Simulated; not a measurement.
# Ba2FeMoO6, r2SCAN: a self-consistent calculation at fixed positions

Program: an electronic-structure code (development build), plane waves with its own PAW datasets. The cell matches entry 1533033 of the Crystallography Open Database, at 0.982 times its volume per atom.

## Input

Lengths are in Å, energies in eV and positions fractional. Keys for the starting density, mixing and convergence are left out.

```yaml
crystal:
  lattice:
    - [0.0, 4.00977252, 4.00977252]
    - [4.00977252, 0.0, 4.00977252]
    - [4.00977252, 4.00977252, 0.0]
  atoms:
    - { symbol: Ba, position: [0.25, 0.25, 0.25] }
    - { symbol: Ba, position: [0.75, 0.75, 0.75] }
    - { symbol: Fe, position: [0.5, 0.5, 0.5] }
    - { symbol: Mo, position: [0.0, 0.0, 0.0] }
    - { symbol: O, position: [0.7568, 0.2432, 0.2432] }
    - { symbol: O, position: [0.2432, 0.7568, 0.2432] }
    - { symbol: O, position: [0.2432, 0.7568, 0.7568] }
    - { symbol: O, position: [0.7568, 0.2432, 0.7568] }
    - { symbol: O, position: [0.2432, 0.2432, 0.7568] }
    - { symbol: O, position: [0.7568, 0.7568, 0.2432] }
kpoints:
  mp_grid: { grid: [4, 4, 4], shift: [0.0, 0.0, 0.0] }
magnetization:
  spin_polarized: true
scf:
  occupations: { method: fermi_dirac }
hamiltonian:
  pseudopotentials: { kind: paw }
  xc: r2scan
basis:
  ecutwfc: 500
```

## Result

- Free energy: -24804.1236 eV per cell, -2480.4124 eV per atom (its zero depends on the PAW datasets)
- Energy extrapolated to zero smearing: -24804.0958 eV per cell
- Valence electrons: 86
- k-points at the start of the run: 36 (the crystal's symmetry wasn't imposed)
- Spin: collinear
- Total spin moment of the cell: about 4.0 μB

Electrons near each atom are the smooth valence density's integral over a sphere (radii in Å: Ba 1.40, Fe 1.40, Mo 1.40, O 0.95). The spheres may overlap, only waves up to 11 Å⁻¹ are summed, and the values aren't ionic charges. The spin moments are the program's own, from other spheres that don't overlap.

| Atom | Electrons | Spin moment, μB |
|---|---|---|
| Ba 1 | 7.42 | -0.01 |
| Ba 2 | 7.42 | -0.01 |
| Fe 3 | 15.61 | 3.73 |
| Mo 4 | 13.51 | -0.27 |
| O 5 | 5.76 | 0.09 |
| O 6 | 5.76 | 0.09 |
| O 7 | 5.76 | 0.09 |
| O 8 | 5.76 | 0.09 |
| O 9 | 5.76 | 0.09 |
| O 10 | 5.76 | 0.09 |

Long-wave Fourier components of the smooth valence density, as its integral over the cell times exp(-iG·r), in electrons:

| h k l | d, Å | Re | Im |
|---|---|---|---|
| 0 0 1 | 4.630 | -1.69 | 0.00 |
| 0 1 0 | 4.630 | -1.69 | 0.00 |
| 1 0 0 | 4.630 | -1.69 | 0.00 |
| 1 1 1 | 4.630 | -1.69 | 0.00 |
| 0 1 1 | 4.010 | 22.2 | 0.00 |
| 1 0 1 | 4.010 | 22.2 | 0.00 |
| 1 1 0 | 4.010 | 22.2 | 0.00 |
| 0 1 -1 | 2.835 | 15.4 | 0.00 |
| 1 0 -1 | 2.835 | 15.4 | 0.00 |
| 1 1 2 | 2.835 | 15.4 | 0.00 |
| 1 2 1 | 2.835 | 15.4 | 0.00 |
| 1 -1 0 | 2.835 | 15.4 | 0.00 |
| 2 1 1 | 2.835 | 15.4 | 0.00 |
| 0 1 2 | 2.418 | -4.33 | 0.00 |

This state isn't known to be the ground state.
